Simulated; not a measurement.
# KBr, a composed functional: a self-consistent calculation at fixed positions

Program: an electronic-structure code (development build), plane waves with its own PAW datasets. The cell is a known structure type with other elements put in, at an estimated volume. It was generated, and needn't be a real material.

## Input

Lengths are in Å, energies in eV and positions fractional. Keys for the starting density, mixing and convergence are left out.

```yaml
crystal:
  lattice:
    - [4.279775, 0.0, 0.0]
    - [0.0, 4.279775, 0.0]
    - [0.0, 0.0, 4.279775]
  atoms:
    - { symbol: K, position: [0.0, 0.0, 0.0] }
    - { symbol: Br, position: [0.5, 0.5, 0.5] }
kpoints:
  mp_grid: { grid: [3, 3, 3], shift: [0, 0, 0] }
magnetization:
  spin_polarized: false
scf:
  occupations: { method: fermi_dirac }
hamiltonian:
  pseudopotentials: { kind: paw }
  xc:
    exchange: pbe
    correlation: pbe
    exx: { coeff: 0.263, omega: 0.338 }
basis:
  ecutwfc: 420
```

## Result

The hybrid ran on the mesh above. Its free energy and density were then corrected to a 4×4×4 mesh, by adding the change that a PBE run showed between the two meshes.

- Free energy: -4327.2012 eV per cell, -2163.6006 eV per atom (its zero depends on the PAW datasets)
- Valence electrons: 16
- k-points at the start of the run: 4
- Spin: not polarised

Electrons near each atom are the smooth valence density's integral over a sphere (radii in Å: K 1.40, Br 1.40). The spheres may overlap, only waves up to 11 Å⁻¹ are summed, and the values aren't ionic charges.

| Atom | Electrons |
|---|---|
| K 1 | 7.78 |
| Br 2 | 6.08 |

Long-wave Fourier components of the smooth valence density, as its integral over the cell times exp(-iG·r), in electrons:

| h k l | d, Å | Re | Im |
|---|---|---|---|
| 0 0 1 | 4.280 | 1.70 | 0.00 |
| 0 1 0 | 4.280 | 1.70 | 0.00 |
| 1 0 0 | 4.280 | 1.70 | 0.00 |
| 0 1 1 | 3.026 | 8.02 | 0.00 |
| 0 1 -1 | 3.026 | 8.02 | 0.00 |
| 1 0 1 | 3.026 | 8.02 | 0.00 |
| 1 0 -1 | 3.026 | 8.02 | 0.00 |
| 1 1 0 | 3.026 | 8.02 | 0.00 |
| 1 -1 0 | 3.026 | 8.02 | 0.00 |
| 1 1 1 | 2.471 | 2.40 | 0.00 |
| 1 1 -1 | 2.471 | 2.40 | 0.00 |
| 1 -1 1 | 2.471 | 2.40 | 0.00 |
| 1 -1 -1 | 2.471 | 2.40 | 0.00 |
| 0 0 2 | 2.140 | 4.33 | 0.00 |

This state isn't known to be the ground state.
